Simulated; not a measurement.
# PbLuPd, PBE0: a self-consistent calculation at fixed positions

Program: an electronic-structure code (development build), plane waves with its own PAW datasets. The cell is a known structure type with other elements put in, then strained and with its atoms displaced. It was generated, and needn't be a real material.

## Input

Lengths are in Å, energies in eV and positions fractional. Keys for the starting density, mixing and convergence are left out.

```yaml
crystal:
  lattice:
    - [0.000829, 3.326325, 3.355055]
    - [3.313164, 0.005448, 3.350436]
    - [3.300369, 3.308911, 0.018243]
  atoms:
    - { symbol: Pb, position: [0.000886, 0.998959, 0.028368] }
    - { symbol: Lu, position: [0.478586, 0.518931, 0.492593] }
    - { symbol: Pd, position: [0.271436, 0.228992, 0.300563] }
kpoints:
  mp_grid: { grid: [3, 3, 3], shift: [0, 0, 0] }
magnetization:
  spin_polarized: false
scf:
  occupations: { method: methfessel_paxton, width: 0.0129 }
hamiltonian:
  pseudopotentials: { kind: paw }
  xc: pbe0
basis:
  ecutwfc: 420
```

## Result

The hybrid ran on the mesh above. Its free energy and density were then corrected to a 5×5×5 mesh, by adding the change that a PBE run showed between the two meshes.

- Free energy: -33613.7715 eV per cell, -11204.5905 eV per atom (its zero depends on the PAW datasets)
- Valence electrons: 57
- k-points at the start of the run: 14
- Spin: not polarised

Electrons near each atom are the smooth valence density's integral over a sphere (radii in Å: Pb 1.40, Lu 1.40, Pd 1.40). The spheres may overlap, only waves up to 11 Å⁻¹ are summed, and the values aren't ionic charges.

| Atom | Electrons |
|---|---|
| Pb 1 | 12.17 |
| Lu 2 | 22.79 |
| Pd 3 | 17.50 |

Long-wave Fourier components of the smooth valence density, as its integral over the cell times exp(-iG·r), in electrons:

| h k l | d, Å | Re | Im |
|---|---|---|---|
| 1 1 1 | 3.845 | -5.73 | 10.2 |
| 1 0 0 | 3.844 | -11.7 | -16.3 |
| 0 1 0 | 3.837 | -8.01 | -11.3 |
| 0 0 1 | 3.817 | -14.4 | -15.6 |
| 1 1 0 | 3.344 | 13.8 | 0.33 |
| 1 0 1 | 3.315 | 14.6 | 7.25 |
| 0 1 1 | 3.306 | 13.8 | -0.40 |
| 2 1 1 | 2.362 | 28.0 | -2.21 |
| 1 2 1 | 2.356 | 29.0 | -3.48 |
| 1 0 -1 | 2.346 | 28.9 | 3.88 |
| 0 1 -1 | 2.346 | 27.9 | 2.59 |
| 1 -1 0 | 2.345 | 28.3 | 1.16 |
| 1 1 2 | 2.337 | 26.8 | -5.75 |
| 2 2 1 | 2.018 | -10.8 | -8.78 |

This state isn't known to be the ground state.
